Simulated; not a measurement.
# Bi4Pd2F8, PBE: a self-consistent calculation at fixed positions

Program: an electronic-structure code (development build), plane waves with its own PAW datasets. The cell is a known structure type with other elements put in, then strained and with its atoms displaced. It was generated, and needn't be a real material.

## Input

Lengths are in Å, energies in eV and positions fractional. Keys for the starting density, mixing and convergence are left out.

```yaml
crystal:
  lattice:
    - [-0.090274, -0.082852, 5.96863]
    - [4.347906, -4.513132, 2.978899]
    - [4.32937, 4.404322, -3.110636]
  atoms:
    - { symbol: Bi, position: [0.365973, 0.866845, 0.519676] }
    - { symbol: Bi, position: [0.2085, 0.509906, 0.889994] }
    - { symbol: Bi, position: [0.69379, 0.144083, 0.547591] }
    - { symbol: Bi, position: [0.803382, 0.51114, 0.149566] }
    - { symbol: Pd, position: [0.158586, 0.007527, 0.974123] }
    - { symbol: Pd, position: [0.680789, 0.955975, 0.012218] }
    - { symbol: F, position: [0.219199, 0.112918, 0.297811] }
    - { symbol: F, position: [0.304229, 0.71383, 0.08896] }
    - { symbol: F, position: [0.05456, 0.88938, 0.696958] }
    - { symbol: F, position: [0.867633, 0.334715, 0.890852] }
    - { symbol: F, position: [0.758175, 0.727161, 0.889111] }
    - { symbol: F, position: [0.842853, 0.882136, 0.259418] }
    - { symbol: F, position: [0.487102, 0.33225, 0.08003] }
    - { symbol: F, position: [0.39236, 0.129797, 0.677354] }
kpoints:
  mp_grid: { grid: [4, 3, 3], shift: [0.0, 0.5, 0.0] }
magnetization:
  spin_polarized: false
scf:
  occupations: { method: gaussian, width: 0.0177 }
  lower_state_search: "off"
hamiltonian:
  pseudopotentials: { kind: paw }
  xc: pbe
basis:
  ecutwfc: 420
```

## Result

- Free energy: -69976.0108 eV per cell, -4998.2865 eV per atom (its zero depends on the PAW datasets)
- Energy extrapolated to zero smearing: -69976.0104 eV per cell
- Valence electrons: 152
- k-points at the start of the run: 19
- Spin: not polarised

Electrons near each atom are the smooth valence density's integral over a sphere (radii in Å: Bi 1.40, Pd 1.40, F 0.96). The spheres may overlap, only waves up to 11 Å⁻¹ are summed, and the values aren't ionic charges.

| Atom | Electrons |
|---|---|
| Bi 1 | 12.96 |
| Bi 2 | 13.95 |
| Bi 3 | 12.79 |
| Bi 4 | 12.84 |
| Pd 5 | 17.79 |
| Pd 6 | 19.56 |
| F 7 | 6.73 |
| F 8 | 6.93 |
| F 9 | 6.85 |
| F 10 | 6.77 |
| F 11 | 7.05 |
| F 12 | 7.07 |
| F 13 | 6.99 |
| F 14 | 6.81 |

Long-wave Fourier components of the smooth valence density, as its integral over the cell times exp(-iG·r), in electrons:

| h k l | d, Å | Re | Im |
|---|---|---|---|
| 0 1 0 | 6.268 | 33.1 | 5.81 |
| 0 0 1 | 6.110 | 38.4 | 5.47 |
| 1 1 -1 | 5.008 | 1.91 | -0.41 |
| 1 0 -1 | 4.987 | 2.27 | 1.86 |
| 1 0 0 | 4.880 | -0.97 | 0.38 |
| 1 1 0 | 4.845 | -1.73 | -0.50 |
| 0 1 -1 | 4.415 | -14.5 | 2.12 |
| 0 1 1 | 4.336 | -8.91 | 11.6 |
| 1 2 -1 | 3.325 | -25.8 | -15.8 |
| 1 1 -2 | 3.320 | 4.23 | 7.88 |
| 1 -1 -1 | 3.306 | 17.7 | 13.1 |
| 1 0 -2 | 3.297 | -23.6 | -16.7 |
| 1 -1 0 | 3.291 | -5.73 | -9.48 |
| 1 2 0 | 3.260 | 4.15 | -1.19 |

This state isn't known to be the ground state.
